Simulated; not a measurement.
# Sr3In2Cl2O5, PBE: a self-consistent calculation at fixed positions

Program: an electronic-structure code (development build), plane waves with its own PAW datasets. The cell is a known structure type with other elements put in, at an estimated volume. It was generated, and needn't be a real material.

## Input

Lengths are in Å, energies in eV and positions fractional. Keys for the starting density, mixing and convergence are left out.

```yaml
crystal:
  lattice:
    - [0.0, 4.195976, 0.0]
    - [4.195976, 0.0, 0.0]
    - [2.097988, 2.097988, -12.347021]
  atoms:
    - { symbol: Sr, position: [0.5, 0.5, 0.0] }
    - { symbol: Sr, position: [0.3386, 0.3386, 0.3228] }
    - { symbol: Sr, position: [0.6614, 0.6614, 0.6772] }
    - { symbol: In, position: [0.0822, 0.0822, 0.8356] }
    - { symbol: In, position: [0.9178, 0.9178, 0.1644] }
    - { symbol: Cl, position: [0.2053, 0.2053, 0.5894] }
    - { symbol: Cl, position: [0.7947, 0.7947, 0.4106] }
    - { symbol: O, position: [0.594, 0.094, 0.812] }
    - { symbol: O, position: [0.094, 0.594, 0.812] }
    - { symbol: O, position: [0.406, 0.906, 0.188] }
    - { symbol: O, position: [0.906, 0.406, 0.188] }
    - { symbol: O, position: [0.0, 0.0, 0.0] }
kpoints:
  mp_grid: { grid: [4, 4, 2], shift: [0.5, 0.5, 0.5] }
magnetization:
  spin_polarized: false
scf:
  occupations: { method: gaussian, width: 0.2158 }
  lower_state_search: "off"
hamiltonian:
  pseudopotentials: { kind: paw }
  xc: pbe
basis:
  ecutwfc: 420
```

## Result

- Free energy: -26838.0385 eV per cell, -2236.5032 eV per atom (its zero depends on the PAW datasets)
- Energy extrapolated to zero smearing: -26838.0385 eV per cell
- Valence electrons: 100
- k-points at the start of the run: 10
- Spin: not polarised

Electrons near each atom are the smooth valence density's integral over a sphere (radii in Å: Sr 1.40, In 1.40, Cl 1.28, O 0.95). The spheres may overlap, only waves up to 11 Å⁻¹ are summed, and the values aren't ionic charges.

| Atom | Electrons |
|---|---|
| Sr 1 | 7.91 |
| Sr 2 | 8.00 |
| Sr 3 | 8.00 |
| In 4 | 11.82 |
| In 5 | 11.82 |
| Cl 6 | 6.24 |
| Cl 7 | 6.24 |
| O 8 | 5.66 |
| O 9 | 5.66 |
| O 10 | 5.66 |
| O 11 | 5.66 |
| O 12 | 5.70 |

Long-wave Fourier components of the smooth valence density, as its integral over the cell times exp(-iG·r), in electrons:

| h k l | d, Å | Re | Im |
|---|---|---|---|
| 0 0 1 | 12.347 | 17.4 | 0.00 |
| 0 0 2 | 6.173 | -17.8 | 0.00 |
| 0 1 0 | 4.137 | 11.4 | 0.00 |
| 0 1 1 | 4.137 | 11.4 | 0.00 |
| 1 0 0 | 4.137 | 11.4 | 0.00 |
| 1 0 1 | 4.137 | 11.4 | 0.00 |
| 0 0 3 | 4.116 | -13.3 | 0.00 |
| 0 1 2 | 3.738 | 4.49 | 0.00 |
| 0 1 -1 | 3.738 | 4.49 | 0.00 |
| 1 0 2 | 3.738 | 4.49 | 0.00 |
| 1 0 -1 | 3.738 | 4.49 | 0.00 |
| 0 1 3 | 3.198 | -9.39 | 0.00 |
| 0 1 -2 | 3.198 | -9.39 | 0.00 |
| 1 0 3 | 3.198 | -9.39 | 0.00 |

This state isn't known to be the ground state.
